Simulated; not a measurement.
# Sn2TeBr6, a composed functional: a self-consistent calculation at fixed positions

Program: an electronic-structure code (development build), plane waves with its own PAW datasets. The cell is a known structure type with other elements put in, at an estimated volume. It was generated, and needn't be a real material.

## Input

Lengths are in Å, energies in eV and positions fractional. Keys for the starting density, mixing and convergence are left out.

```yaml
crystal:
  lattice:
    - [0.0, 5.151489, 5.151489]
    - [5.151489, 0.0, 5.151489]
    - [5.151489, 5.151489, 0.0]
  atoms:
    - { symbol: Sn, position: [0.25, 0.25, 0.25] }
    - { symbol: Sn, position: [0.75, 0.75, 0.75] }
    - { symbol: Te, position: [0.0, 0.0, 0.0] }
    - { symbol: Br, position: [0.76, 0.24, 0.24] }
    - { symbol: Br, position: [0.24, 0.76, 0.24] }
    - { symbol: Br, position: [0.24, 0.76, 0.76] }
    - { symbol: Br, position: [0.76, 0.24, 0.76] }
    - { symbol: Br, position: [0.24, 0.24, 0.76] }
    - { symbol: Br, position: [0.76, 0.76, 0.24] }
kpoints:
  mp_grid: { grid: [3, 3, 3], shift: [0.0, 0.0, 0.0] }
magnetization:
  spin_polarized: false
scf:
  occupations: { method: fermi_dirac, width: 0.1179 }
  lower_state_search: "off"
hamiltonian:
  pseudopotentials: { kind: paw }
  xc: { exchange: r2scan, correlation: pbe }
basis:
  ecutwfc: 500
```

## Result

- Free energy: -35824.0566 eV per cell, -3980.4507 eV per atom (its zero depends on the PAW datasets)
- Energy extrapolated to zero smearing: -35823.8697 eV per cell
- Valence electrons: 86
- k-points at the start of the run: 4
- Spin: not polarised

Electrons near each atom are the smooth valence density's integral over a sphere (radii in Å: Sn 1.40, Te 1.40, Br 1.40). The spheres may overlap, only waves up to 11 Å⁻¹ are summed, and the values aren't ionic charges.

| Atom | Electrons |
|---|---|
| Sn 1 | 11.83 |
| Sn 2 | 11.83 |
| Te 3 | 14.33 |
| Br 4 | 6.19 |
| Br 5 | 6.19 |
| Br 6 | 6.19 |
| Br 7 | 6.19 |
| Br 8 | 6.19 |
| Br 9 | 6.19 |

Long-wave Fourier components of the smooth valence density, as its integral over the cell times exp(-iG·r), in electrons:

| h k l | d, Å | Re | Im |
|---|---|---|---|
| 0 0 1 | 5.948 | 15.5 | 0.00 |
| 0 1 0 | 5.948 | 15.5 | 0.00 |
| 1 0 0 | 5.948 | 15.5 | 0.00 |
| 1 1 1 | 5.948 | 15.5 | 0.00 |
| 0 1 1 | 5.152 | 0.99 | 0.00 |
| 1 0 1 | 5.152 | 0.99 | 0.00 |
| 1 1 0 | 5.152 | 0.99 | 0.00 |
| 0 1 -1 | 3.643 | 21.5 | 0.00 |
| 1 0 -1 | 3.643 | 21.5 | 0.00 |
| 1 1 2 | 3.643 | 21.5 | 0.00 |
| 1 -1 0 | 3.643 | 21.5 | 0.00 |
| 1 2 1 | 3.643 | 21.5 | 0.00 |
| 2 1 1 | 3.643 | 21.5 | 0.00 |
| 0 1 2 | 3.107 | 9.11 | 0.00 |

This state isn't known to be the ground state.
